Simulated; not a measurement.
# CuBr, PBE: a self-consistent calculation at fixed positions

Program: an electronic-structure code (development build), plane waves with its own PAW datasets. The cell is a known structure type with other elements put in, then strained and with its atoms displaced. It was generated, and needn't be a real material.

## Input

Lengths are in Å, energies in eV and positions fractional. Keys for the starting density, mixing and convergence are left out.

```yaml
crystal:
  lattice:
    - [0.049404, 2.836959, 3.072754]
    - [2.886192, 0.033079, 3.089079]
    - [2.866352, 2.833443, 0.05292]
  atoms:
    - { symbol: Cu, position: [0.991034, 0.99576, 0.984743] }
    - { symbol: Br, position: [0.281685, 0.225183, 0.217177] }
kpoints:
  mp_grid: { grid: [5, 5, 5], shift: [0.0, 0.5, 0.0] }
magnetization:
  spin_polarized: false
scf:
  occupations: { method: fermi_dirac }
  lower_state_search: "off"
hamiltonian:
  pseudopotentials: { kind: paw }
  xc: pbe
basis:
  ecutwfc: 420
```

## Result

- Free energy: -9408.7884 eV per cell, -4704.3942 eV per atom (its zero depends on the PAW datasets)
- Energy extrapolated to zero smearing: -9408.7881 eV per cell
- Valence electrons: 26
- k-points at the start of the run: 63
- Spin: not polarised

Electrons near each atom are the smooth valence density's integral over a sphere (radii in Å: Cu 1.40, Br 1.40). The spheres may overlap, only waves up to 11 Å⁻¹ are summed, and the values aren't ionic charges.

| Atom | Electrons |
|---|---|
| Cu 1 | 18.36 |
| Br 2 | 6.18 |

Long-wave Fourier components of the smooth valence density, as the integral over the cell of the density times exp(-iG·r), in electrons:

| h k l | d, Å | Re | Im |
|---|---|---|---|
| 1 1 1 | 3.403 | 14.5 | 6.16 |
| 0 1 0 | 3.351 | 15.8 | -2.95 |
| 1 0 0 | 3.328 | 14.5 | -2.42 |
| 0 0 1 | 3.325 | 15.8 | -1.83 |
| 1 1 0 | 3.054 | 11.7 | 1.36 |
| 0 1 1 | 2.851 | 11.8 | 0.83 |
| 1 0 1 | 2.818 | 11.5 | 2.15 |
| 1 2 1 | 2.109 | 12.6 | 2.74 |
| 2 1 1 | 2.084 | 12.5 | 2.75 |
| 1 0 -1 | 2.060 | 12.6 | -0.80 |
| 0 1 -1 | 2.058 | 12.6 | -0.86 |
| 1 1 2 | 2.015 | 11.8 | 3.41 |
| 1 -1 0 | 1.994 | 12.2 | 0.10 |
| 2 2 1 | 1.836 | 10.4 | 2.37 |

This state isn't known to be the ground state.
